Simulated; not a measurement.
# Fe8, r2SCAN: a self-consistent calculation at fixed positions

Program: an electronic-structure code (development build), plane waves with its own PAW datasets. The cell is disordered. It was generated, and needn't be a real material.

## Input

Lengths are in Å, energies in eV and positions fractional. Keys for the starting density, mixing and convergence are left out.

```yaml
crystal:
  lattice:
    - [4.605737, -0.246209, 0.846539]
    - [-0.212649, 5.143934, -0.249286]
    - [0.256836, 0.53138, 4.198542]
  atoms:
    - { symbol: Fe, position: [0.950656, 0.402164, 0.948466] }
    - { symbol: Fe, position: [0.441025, 0.743731, 0.007958] }
    - { symbol: Fe, position: [0.438757, 0.192683, 0.880489] }
    - { symbol: Fe, position: [0.949257, 0.874356, 0.972076] }
    - { symbol: Fe, position: [0.307062, 0.017472, 0.428616] }
    - { symbol: Fe, position: [0.494244, 0.56439, 0.510067] }
    - { symbol: Fe, position: [0.794338, 0.007044, 0.497401] }
    - { symbol: Fe, position: [0.01043, 0.599303, 0.416023] }
kpoints:
  mp_grid: { grid: [4, 4, 5], shift: [0.5, 0.5, 0.5] }
magnetization:
  spin_polarized: false
scf:
  occupations: { method: gaussian, width: 0.0279 }
  lower_state_search: "off"
hamiltonian:
  pseudopotentials: { kind: paw }
  xc: r2scan
basis:
  ecutwfc: 500
```

## Result

- Free energy: -35876.0895 eV per cell, -4484.5112 eV per atom (its zero depends on the PAW datasets)
- Energy extrapolated to zero smearing: -35876.0866 eV per cell
- Valence electrons: 128
- k-points at the start of the run: 40
- Spin: not polarised

Electrons near each atom are the smooth valence density's integral over a sphere (radii in Å: Fe 1.40). The spheres may overlap, only waves up to 11 Å⁻¹ are summed, and the values aren't ionic charges.

| Atom | Electrons |
|---|---|
| Fe 1 | 15.66 |
| Fe 2 | 16.15 |
| Fe 3 | 15.98 |
| Fe 4 | 16.04 |
| Fe 5 | 16.03 |
| Fe 6 | 15.97 |
| Fe 7 | 16.04 |
| Fe 8 | 16.15 |

Long-wave Fourier components of the smooth valence density, as its integral over the cell times exp(-iG·r), in electrons:

| h k l | d, Å | Re | Im |
|---|---|---|---|
| 0 1 0 | 5.101 | 6.53 | 14.4 |
| 1 0 0 | 4.527 | -0.47 | -2.68 |
| 0 0 1 | 4.103 | -1.33 | 3.10 |
| 1 -1 0 | 3.613 | -4.05 | -3.87 |
| 1 0 1 | 3.487 | 0.89 | -7.41 |
| 0 1 1 | 3.369 | 10.1 | -3.40 |
| 1 1 0 | 3.197 | -4.87 | 2.94 |
| 0 1 -1 | 3.050 | -12.8 | -3.46 |
| 1 -1 1 | 2.890 | -5.60 | 5.12 |
| 1 1 1 | 2.868 | -9.85 | -6.11 |
| 1 0 -1 | 2.730 | 8.02 | 5.09 |
| 1 -1 -1 | 2.563 | -5.51 | -5.04 |
| 0 2 0 | 2.551 | 16.0 | -7.95 |
| 1 -2 0 | 2.349 | 24.9 | -15.6 |

This state isn't known to be the ground state.
